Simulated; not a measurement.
# Tb2Ni2Mg4, r2SCAN: a self-consistent calculation at fixed positions

Program: an electronic-structure code (development build), plane waves with its own PAW datasets. The cell is a known structure type with other elements put in, then strained and with its atoms displaced. It was generated, and needn't be a real material.

## Input

Lengths are in Å, energies in eV and positions fractional. Keys for the starting density, mixing and convergence are left out.

```yaml
crystal:
  lattice:
    - [4.148151, 0.021528, -0.017474]
    - [2.047837, -5.073934, 0.00405]
    - [0.034563, 0.020751, -8.199711]
  atoms:
    - { symbol: Tb, position: [0.397427, 0.125532, 0.806284] }
    - { symbol: Tb, position: [0.611758, 0.847853, 0.242455] }
    - { symbol: Ni, position: [0.71113, 0.567244, 0.744723] }
    - { symbol: Ni, position: [0.298773, 0.435863, 0.24398] }
    - { symbol: Mg, position: [0.198047, 0.712123, 0.941415] }
    - { symbol: Mg, position: [0.823294, 0.309793, 0.435229] }
    - { symbol: Mg, position: [0.894148, 0.309284, 0.046422] }
    - { symbol: Mg, position: [0.225212, 0.645138, 0.531851] }
kpoints:
  mp_grid: { grid: [5, 4, 3], shift: [0.0, 0.5, 0.0] }
magnetization:
  spin_polarized: false
scf:
  occupations: { method: gaussian, width: 0.0275 }
  lower_state_search: standard
hamiltonian:
  pseudopotentials: { kind: paw }
  xc: r2scan
basis:
  ecutwfc: 500
```

## Result

- Free energy: -39298.8910 eV per cell, -4912.3614 eV per atom (its zero depends on the PAW datasets)
- Energy extrapolated to zero smearing: -39298.8885 eV per cell
- Valence electrons: 114
- k-points at the start of the run: 30
- Spin: not polarised

Electrons near each atom are the smooth valence density's integral over a sphere (radii in Å: Tb 1.40, Ni 1.38, Mg 1.40). The spheres may overlap, only waves up to 11 Å⁻¹ are summed, and the values aren't ionic charges.

| Atom | Electrons |
|---|---|
| Tb 1 | 16.81 |
| Tb 2 | 16.77 |
| Ni 3 | 17.50 |
| Ni 4 | 17.59 |
| Mg 5 | 9.08 |
| Mg 6 | 9.02 |
| Mg 7 | 9.11 |
| Mg 8 | 9.04 |

Long-wave Fourier components of the smooth valence density, as its integral over the cell times exp(-iG·r), in electrons:

| h k l | d, Å | Re | Im |
|---|---|---|---|
| 0 0 1 | 8.199 | 6.92 | -2.23 |
| 0 1 0 | 5.084 | -23.7 | 1.12 |
| 0 1 -1 | 4.331 | 7.49 | -4.43 |
| 0 1 1 | 4.311 | 6.37 | -0.97 |
| 0 0 2 | 4.100 | -29.9 | 9.37 |
| 1 0 0 | 3.855 | -16.1 | -2.49 |
| 1 1 0 | 3.827 | -11.0 | -4.75 |
| 1 0 1 | 3.501 | -4.78 | -5.33 |
| 1 1 1 | 3.476 | 10.4 | -1.89 |
| 1 0 -1 | 3.475 | 4.23 | -3.48 |
| 1 1 -1 | 3.460 | -23.6 | -1.97 |
| 0 1 -2 | 3.199 | -2.29 | -10.1 |
| 0 1 2 | 3.184 | 8.02 | 3.40 |
| 1 0 2 | 2.822 | 36.0 | -9.73 |

This state isn't known to be the ground state.
